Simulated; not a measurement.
# SNa4CoO2, r2SCAN +U: a self-consistent calculation at fixed positions

Program: an electronic-structure code (development build), plane waves with its own PAW datasets. The cell is a crystal's, with a point defect. It was generated, and needn't be a real material.

## Input

Lengths are in Å, energies in eV and positions fractional. Keys for the starting density, mixing and convergence are left out.

```yaml
crystal:
  lattice:
    - [4.524867, -0.017123, -0.123606]
    - [-0.017123, 4.489642, 0.044132]
    - [-0.216566, 0.077323, 7.745252]
  atoms:
    - { symbol: S, position: [0.515225, 0.515756, 0.498669] }
    - { symbol: Na, position: [0.983702, 0.50089, 0.254176] }
    - { symbol: Na, position: [0.504241, 0.999246, 0.254198] }
    - { symbol: Na, position: [0.019151, 0.503193, 0.754081] }
    - { symbol: Na, position: [0.4883, 0.022695, 0.74256] }
    - { symbol: Co, position: [0.996364, 0.990277, 0.998993] }
    - { symbol: O, position: [0.020136, 0.001317, 0.215535] }
    - { symbol: O, position: [0.991154, 0.997654, 0.769187] }
kpoints:
  mp_grid: { grid: [4, 4, 3], shift: [0.0, 0.5, 0.5] }
magnetization:
  spin_polarized: false
scf:
  occupations: { method: cold, width: 0.1262 }
  lower_state_search: "off"
hamiltonian:
  pseudopotentials: { kind: paw }
  xc: r2scan
  hubbard:
    projectors: all-electron-ortho-atomic
    sites: [{ species: Co, l: d, u_eff: 5.48 }]
basis:
  ecutwfc: 500
```

## Result

- Free energy: -13127.9370 eV per cell, -1640.9921 eV per atom (its zero depends on the PAW datasets)
- Energy extrapolated to zero smearing: -13127.9341 eV per cell
- Valence electrons: 71
- k-points at the start of the run: 24
- Spin: not polarised

Electrons near each atom are the smooth valence density's integral over a sphere (radii in Å: S 1.32, Na 1.40, Co 1.39, O 0.95). The spheres may overlap, only waves up to 11 Å⁻¹ are summed, and the values aren't ionic charges.

| Atom | Electrons |
|---|---|
| S 1 | 5.19 |
| Na 2 | 8.37 |
| Na 3 | 8.38 |
| Na 4 | 8.39 |
| Na 5 | 8.38 |
| Co 6 | 17.61 |
| O 7 | 5.72 |
| O 8 | 5.65 |

Eigenvalues of the Hubbard occupation matrices (for one spin):

- Co 6 3d: 0.20 0.79 0.85 0.99 0.99

Long-wave Fourier components of the smooth valence density, as its integral over the cell times exp(-iG·r), in electrons:

| h k l | d, Å | Re | Im |
|---|---|---|---|
| 0 0 1 | 7.735 | 11.8 | 0.16 |
| 1 0 0 | 4.520 | 21.1 | -0.12 |
| 0 1 0 | 4.489 | 21.1 | 0.52 |
| 1 0 -1 | 3.999 | 19.0 | -0.45 |
| 0 1 1 | 3.916 | 19.9 | 0.68 |
| 0 0 2 | 3.868 | -20.9 | -0.23 |
| 0 1 -1 | 3.850 | 18.1 | 0.39 |
| 1 0 1 | 3.812 | 21.3 | 0.09 |
| 1 -1 0 | 3.196 | -1.97 | -2.15 |
| 1 1 0 | 3.174 | -2.06 | 1.12 |
| 1 0 -2 | 3.022 | 1.87 | 0.99 |
| 1 -1 -1 | 3.010 | 12.1 | -0.78 |
| 1 1 -1 | 2.963 | 14.7 | 1.25 |
| 0 1 2 | 2.959 | 1.46 | 0.07 |

This state isn't known to be the ground state.
